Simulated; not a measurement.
# PdMn3N, r2SCAN0: a self-consistent calculation at fixed positions

Program: an electronic-structure code (development build), plane waves with its own PAW datasets. The cell matches entry 1009045 of the Crystallography Open Database, at 0.983 times its volume per atom.

## Input

Lengths are in Å, energies in eV and positions fractional. Keys for the starting density, mixing and convergence are left out.

```yaml
crystal:
  lattice:
    - [3.95613, 0.0, 0.0]
    - [0.0, 3.95613, 0.0]
    - [0.0, 0.0, 3.95613]
  atoms:
    - { symbol: Pd, position: [0.0, 0.0, 0.0], spin: 1.0 }
    - { symbol: Mn, position: [0.0, 0.5, 0.5], spin: -4.5 }
    - { symbol: Mn, position: [0.5, 0.0, 0.5], spin: 4.5 }
    - { symbol: Mn, position: [0.5, 0.5, 0.0], spin: -4.5 }
    - { symbol: "N", position: [0.5, 0.5, 0.5] }
kpoints:
  mp_grid: { grid: [5, 5, 5], shift: [0, 0, 0] }
magnetization:
  spin_polarized: true
scf:
  occupations: { method: fermi_dirac, width: 0.0184 }
hamiltonian:
  pseudopotentials: { kind: paw }
  xc: r2scan0
basis:
  ecutwfc: 500
```

## Result

- Free energy: -19079.6730 eV per cell, -3815.9346 eV per atom (its zero depends on the PAW datasets)
- Energy extrapolated to zero smearing: -19079.6729 eV per cell
- Valence electrons: 68
- k-points at the start of the run: 18
- Spin: collinear
- Total spin moment of the cell: about -4.5 μB

Electrons near each atom are the smooth valence density's integral over a sphere (radii in Å: Pd 1.40, Mn 1.40, N 1.02). The spheres may overlap, only waves up to 11 Å⁻¹ are summed, and the values aren't ionic charges. The spin moments are the program's own, from other spheres that don't overlap.

| Atom | Electrons | Spin moment, μB |
|---|---|---|
| Pd 1 | 17.53 | -0.15 |
| Mn 2 | 14.66 | -3.69 |
| Mn 3 | 14.70 | 3.61 |
| Mn 4 | 14.66 | -3.69 |
| N 5 | 5.25 | 0.04 |

Long-wave Fourier components of the smooth valence density, as its integral over the cell times exp(-iG·r), in electrons:

| h k l | d, Å | Re | Im |
|---|---|---|---|
| 0 0 1 | 3.956 | -1.93 | 0.00 |
| 0 1 0 | 3.956 | -1.86 | 0.00 |
| 1 0 0 | 3.956 | -1.93 | 0.00 |
| 0 1 1 | 2.797 | 4.39 | 0.00 |
| 0 1 -1 | 2.797 | 4.39 | 0.00 |
| 1 0 1 | 2.797 | 4.37 | 0.00 |
| 1 0 -1 | 2.797 | 4.38 | 0.00 |
| 1 1 0 | 2.797 | 4.39 | 0.00 |
| 1 -1 0 | 2.797 | 4.39 | 0.00 |
| 1 1 1 | 2.284 | 31.7 | 0.00 |
| 1 1 -1 | 2.284 | 31.7 | 0.00 |
| 1 -1 1 | 2.284 | 31.7 | 0.00 |
| 1 -1 -1 | 2.284 | 31.7 | 0.00 |
| 0 0 2 | 1.978 | 31.8 | 0.00 |

This state isn't known to be the ground state.
